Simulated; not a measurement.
# CsPd4As3, a composed functional: a self-consistent calculation at fixed positions

Program: an electronic-structure code (development build), plane waves with its own PAW datasets. The cell is a known structure type with other elements put in, at an estimated volume. It was generated, and needn't be a real material.

## Input

Lengths are in Å, energies in eV and positions fractional. Keys for the starting density, mixing and convergence are left out.

```yaml
crystal:
  lattice:
    - [4.138247, 0.0, 0.0]
    - [0.0, 4.138247, 0.0]
    - [0.0, 0.0, 9.922044]
  atoms:
    - { symbol: Cs, position: [0.0, 0.0, 0.5] }
    - { symbol: Pd, position: [0.0, 0.5, 0.16323] }
    - { symbol: Pd, position: [0.5, 0.0, 0.16323] }
    - { symbol: Pd, position: [0.0, 0.5, 0.83677] }
    - { symbol: Pd, position: [0.5, 0.0, 0.83677] }
    - { symbol: As, position: [0.5, 0.5, 0.3015] }
    - { symbol: As, position: [0.5, 0.5, 0.6985] }
    - { symbol: As, position: [0.0, 0.0, 0.0] }
kpoints:
  mp_grid: { grid: [3, 3, 1], shift: [0, 0, 0] }
magnetization:
  spin_polarized: false
scf:
  occupations: { method: cold, width: 0.017 }
hamiltonian:
  pseudopotentials: { kind: paw }
  xc:
    exchange: pbe
    correlation: pbe
    exx: { coeff: 0.439, omega: 0.301 }
basis:
  ecutwfc: 420
```

## Result

The hybrid ran on the mesh above. Its free energy and density were then corrected to a 4×4×2 mesh, by adding the change that a PBE run showed between the two meshes.

- Free energy: -48166.1045 eV per cell, -6020.7631 eV per atom (its zero depends on the PAW datasets)
- Valence electrons: 126
- k-points at the start of the run: 3
- Spin: not polarised

Electrons near each atom are the smooth valence density's integral over a sphere (radii in Å: Cs 1.40, Pd 1.40, As 1.40). The spheres may overlap, only waves up to 11 Å⁻¹ are summed, and the values aren't ionic charges.

| Atom | Electrons |
|---|---|
| Cs 1 | 6.72 |
| Pd 2 | 17.44 |
| Pd 3 | 17.44 |
| Pd 4 | 17.44 |
| Pd 5 | 17.44 |
| As 6 | 14.14 |
| As 7 | 14.14 |
| As 8 | 14.00 |

Long-wave Fourier components of the smooth valence density, as its integral over the cell times exp(-iG·r), in electrons:

| h k l | d, Å | Re | Im |
|---|---|---|---|
| 0 0 1 | 9.922 | 32.9 | 0.00 |
| 0 0 2 | 4.961 | -30.1 | 0.00 |
| 0 1 0 | 4.138 | -7.16 | 0.00 |
| 1 0 0 | 4.138 | -7.16 | 0.00 |
| 0 1 1 | 3.819 | 14.3 | 0.00 |
| 0 1 -1 | 3.819 | 14.3 | 0.00 |
| 1 0 1 | 3.819 | 14.3 | 0.00 |
| 1 0 -1 | 3.819 | 14.3 | 0.00 |
| 0 0 3 | 3.307 | -25.4 | 0.00 |
| 0 1 2 | 3.178 | 30.0 | 0.00 |
| 0 1 -2 | 3.178 | 30.0 | 0.00 |
| 1 0 2 | 3.178 | 30.0 | 0.00 |
| 1 0 -2 | 3.178 | 30.0 | 0.00 |
| 1 1 0 | 2.926 | -13.4 | 0.00 |

This state isn't known to be the ground state.
